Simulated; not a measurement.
# ZnF6Sn, PBE: a self-consistent calculation at fixed positions

Program: an electronic-structure code (development build), plane waves with its own PAW datasets. The cell matches entry 1537433 of the Crystallography Open Database, at 1.036 times its volume per atom.

## Input

Lengths are in Å, energies in eV and positions fractional. Keys for the starting density, mixing and convergence are left out.

```yaml
crystal:
  lattice:
    - [5.2776, 0.0, 0.0]
    - [-2.6388, 4.570537, 0.0]
    - [-2.6388, 1.523512, 4.654659]
  atoms:
    - { symbol: Zn, position: [0.5, 0.5, 0.5] }
    - { symbol: F, position: [0.421, 0.981, 0.249] }
    - { symbol: F, position: [0.019, 0.191, 0.249] }
    - { symbol: F, position: [0.809, 0.579, 0.249] }
    - { symbol: F, position: [0.579, 0.019, 0.751] }
    - { symbol: F, position: [0.981, 0.809, 0.751] }
    - { symbol: F, position: [0.191, 0.421, 0.751] }
    - { symbol: Sn, position: [0.0, 0.0, 0.0] }
kpoints:
  mp_grid: { grid: [4, 4, 4], shift: [0.0, 0.0, 0.5] }
magnetization:
  spin_polarized: false
scf:
  occupations: { method: fermi_dirac }
  lower_state_search: "off"
hamiltonian:
  pseudopotentials: { kind: paw }
  xc: pbe
basis:
  ecutwfc: 420
```

## Result

- Free energy: -14194.0317 eV per cell, -1774.2540 eV per atom (its zero depends on the PAW datasets)
- Energy extrapolated to zero smearing: -14194.0317 eV per cell
- Valence electrons: 68
- k-points at the start of the run: 12
- Spin: not polarised

Electrons near each atom are the smooth valence density's integral over a sphere (radii in Å: Zn 1.40, F 0.96, Sn 1.40). The spheres may overlap, only waves up to 11 Å⁻¹ are summed, and the values aren't ionic charges.

| Atom | Electrons |
|---|---|
| Zn 1 | 10.46 |
| F 2 | 6.67 |
| F 3 | 6.67 |
| F 4 | 6.67 |
| F 5 | 6.67 |
| F 6 | 6.67 |
| F 7 | 6.67 |
| Sn 8 | 12.70 |

Long-wave Fourier components of the smooth valence density, as its integral over the cell times exp(-iG·r), in electrons:

| h k l | d, Å | Re | Im |
|---|---|---|---|
| 0 0 1 | 4.655 | 0.90 | 0.00 |
| 1 0 0 | 4.344 | 6.53 | 0.00 |
| 1 -1 -1 | 4.344 | 6.53 | 0.00 |
| 0 1 0 | 4.344 | 6.53 | 0.00 |
| 1 0 -1 | 3.824 | 14.5 | 0.00 |
| 0 1 1 | 3.824 | 14.5 | 0.00 |
| 1 -1 0 | 3.824 | 14.5 | 0.00 |
| 0 1 -1 | 2.774 | 19.0 | 0.00 |
| 1 0 1 | 2.774 | 19.0 | 0.00 |
| 1 -1 -2 | 2.774 | 19.0 | 0.00 |
| 1 1 0 | 2.639 | 1.50 | 0.00 |
| 2 -1 -1 | 2.639 | 1.50 | 0.00 |
| 1 -2 -1 | 2.639 | 1.50 | 0.00 |
| 1 0 -2 | 2.383 | -5.38 | 0.00 |

This state isn't known to be the ground state.
